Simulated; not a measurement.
# OsIrCs2S6Zn2, PBE +U: a self-consistent calculation at fixed positions

Program: an electronic-structure code (development build), plane waves with its own PAW datasets. The cell is a crystal's, with a point defect. It was generated, and needn't be a real material.

## Input

Lengths are in Å, energies in eV and positions fractional. Keys for the starting density, mixing and convergence are left out.

```yaml
crystal:
  lattice:
    - [3.918048, 0.020572, -0.014866]
    - [1.920384, -7.495742, 0.034023]
    - [0.039356, 0.058433, -10.323949]
  atoms:
    - { symbol: Os, position: [0.947472, 0.03543, 0.997168], spin: 2.0 }
    - { symbol: Ir, position: [0.007242, 0.018213, 0.507706], spin: 1.0 }
    - { symbol: Cs, position: [0.734173, 0.512379, 0.749399] }
    - { symbol: Cs, position: [0.272934, 0.481712, 0.262891] }
    - { symbol: S, position: [0.39692, 0.228191, 0.912753] }
    - { symbol: S, position: [0.612304, 0.792029, 0.42427] }
    - { symbol: S, position: [0.61044, 0.773936, 0.090356] }
    - { symbol: S, position: [0.411392, 0.207571, 0.542521] }
    - { symbol: S, position: [0.057462, 0.861333, 0.747813] }
    - { symbol: S, position: [0.9168, 0.136012, 0.262728] }
    - { symbol: Zn, position: [0.467, 0.052461, 0.737766] }
    - { symbol: Zn, position: [0.537343, 0.955992, 0.247492] }
kpoints:
  mp_grid: { grid: [5, 3, 2], shift: [0.0, 0.5, 0.5] }
magnetization:
  spin_polarized: true
scf:
  occupations: { method: fermi_dirac, width: 0.0273 }
  lower_state_search: "off"
hamiltonian:
  pseudopotentials: { kind: paw }
  xc: pbe
  hubbard:
    projectors: all-electron-ortho-atomic
    sites: [{ species: Os, l: d, u_eff: 0.53 }]
total_charge: -1
basis:
  ecutwfc: 420
```

## Result

- Free energy: -46706.8152 eV per cell, -3892.2346 eV per atom (its zero depends on the PAW datasets)
- Energy extrapolated to zero smearing: -46706.8146 eV per cell
- Valence electrons: 112
- k-points at the start of the run: 15
- Spin: collinear
- Total spin moment of the cell: about 2.0 μB

Electrons near each atom are the smooth valence density's integral over a sphere (radii in Å: Os 1.40, Ir 1.40, Cs 1.40, S 1.32, Zn 1.40). The spheres may overlap, only waves up to 11 Å⁻¹ are summed, and the values aren't ionic charges. The spin moments are the program's own, from other spheres that don't overlap.

| Atom | Electrons | Spin moment, μB |
|---|---|---|
| Os 1 | 14.34 | 1.04 |
| Ir 2 | 15.74 | 0.25 |
| Cs 3 | 6.72 | 0.00 |
| Cs 4 | 6.73 | 0.00 |
| S 5 | 5.39 | 0.02 |
| S 6 | 5.34 | 0.01 |
| S 7 | 5.36 | -0.01 |
| S 8 | 5.42 | 0.03 |
| S 9 | 5.32 | 0.09 |
| S 10 | 5.38 | 0.04 |
| Zn 11 | 11.51 | 0.01 |
| Zn 12 | 11.84 | 0.01 |

Eigenvalues of the Hubbard occupation matrices (spin up; spin down):

- Os 1 5d: 0.45 0.75 0.95 0.98 0.98; 0.26 0.32 0.38 0.91 0.94

Long-wave Fourier components of the smooth valence density, as its integral over the cell times exp(-iG·r), in electrons:

| h k l | d, Å | Re | Im |
|---|---|---|---|
| 0 0 1 | 10.323 | -3.77 | -0.18 |
| 0 1 0 | 7.505 | 47.5 | -5.65 |
| 0 1 -1 | 6.103 | -9.24 | -0.78 |
| 0 1 1 | 6.039 | 3.62 | -0.03 |
| 0 0 2 | 5.162 | -3.98 | 0.01 |
| 0 1 -2 | 4.275 | 10.1 | -1.99 |
| 0 1 2 | 4.231 | 14.5 | -7.34 |
| 1 0 0 | 3.800 | -1.96 | 4.46 |
| 1 1 0 | 3.781 | -0.02 | 1.16 |
| 0 2 0 | 3.753 | 30.6 | -7.83 |
| 1 0 1 | 3.578 | 2.05 | 5.78 |
| 1 1 1 | 3.556 | -0.10 | 3.56 |
| 1 0 -1 | 3.555 | -3.29 | 2.65 |
| 1 1 -1 | 3.546 | 0.25 | 0.90 |

A later search on this cell and these settings reached a state 1.3 meV per atom lower, so the state above isn't the ground state.
